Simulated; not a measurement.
# Li2Br3Cs2, a composed functional: a self-consistent calculation at fixed positions

Program: an electronic-structure code (development build), plane waves with its own PAW datasets. The cell is a crystal's, with a point defect. It was generated, and needn't be a real material.

## Input

Lengths are in Å, energies in eV and positions fractional. Keys for the starting density, mixing and convergence are left out.

```yaml
crystal:
  lattice:
    - [-0.032215, 4.397452, -0.004683]
    - [7.721799, -2.254534, -0.036701]
    - [0.039528, 0.008214, -7.764379]
  atoms:
    - { symbol: Li, position: [0.085538, 0.161484, 0.243068] }
    - { symbol: Li, position: [0.908744, 0.798425, 0.73878] }
    - { symbol: Br, position: [0.9913, 0.983386, 0.012439] }
    - { symbol: Br, position: [0.98874, 0.963526, 0.518158] }
    - { symbol: Br, position: [0.700339, 0.405914, 0.231687] }
    - { symbol: Cs, position: [0.618454, 0.252127, 0.75029] }
    - { symbol: Cs, position: [0.352115, 0.760493, 0.254832] }
kpoints:
  mp_grid: { grid: [4, 3, 3], shift: [0.0, 0.0, 0.0] }
magnetization:
  spin_polarized: false
scf:
  occupations: { method: fermi_dirac }
  lower_state_search: "off"
hamiltonian:
  pseudopotentials: { kind: paw }
  xc: { exchange: r2scan, correlation: pbe }
total_charge: 2
basis:
  ecutwfc: 500
```

## Result

- Free energy: -20174.0482 eV per cell, -2882.0069 eV per atom (its zero depends on the PAW datasets)
- Energy extrapolated to zero smearing: -20173.9150 eV per cell
- Valence electrons: 43
- k-points at the start of the run: 19
- Spin: not polarised

Electrons near each atom are the smooth valence density's integral over a sphere (radii in Å: Li 1.40, Br 1.40, Cs 1.40). The spheres may overlap, only waves up to 11 Å⁻¹ are summed, and the values aren't ionic charges.

| Atom | Electrons |
|---|---|
| Li 1 | 2.61 |
| Li 2 | 2.74 |
| Br 3 | 6.07 |
| Br 4 | 6.11 |
| Br 5 | 5.89 |
| Cs 6 | 6.65 |
| Cs 7 | 6.67 |

Long-wave Fourier components of the smooth valence density, as its integral over the cell times exp(-iG·r), in electrons:

| h k l | d, Å | Re | Im |
|---|---|---|---|
| 0 0 1 | 7.764 | 0.45 | -6.09 |
| 0 1 0 | 7.705 | 9.71 | -1.19 |
| 0 1 1 | 5.497 | 4.80 | 2.27 |
| 0 1 -1 | 5.441 | -5.59 | -5.22 |
| 1 -1 0 | 4.245 | 3.82 | -6.68 |
| 1 0 0 | 4.212 | 4.64 | 4.30 |
| 0 0 2 | 3.882 | -8.68 | -2.80 |
| 0 2 0 | 3.852 | -2.02 | 6.71 |
| 1 -1 -1 | 3.725 | -3.99 | -1.67 |
| 1 -1 1 | 3.723 | 3.99 | 1.80 |
| 1 0 1 | 3.710 | -4.79 | 1.08 |
| 1 0 -1 | 3.695 | 4.58 | -0.40 |
| 0 1 2 | 3.481 | 7.87 | 2.13 |
| 0 2 1 | 3.465 | 1.28 | -2.64 |

This state isn't known to be the ground state.
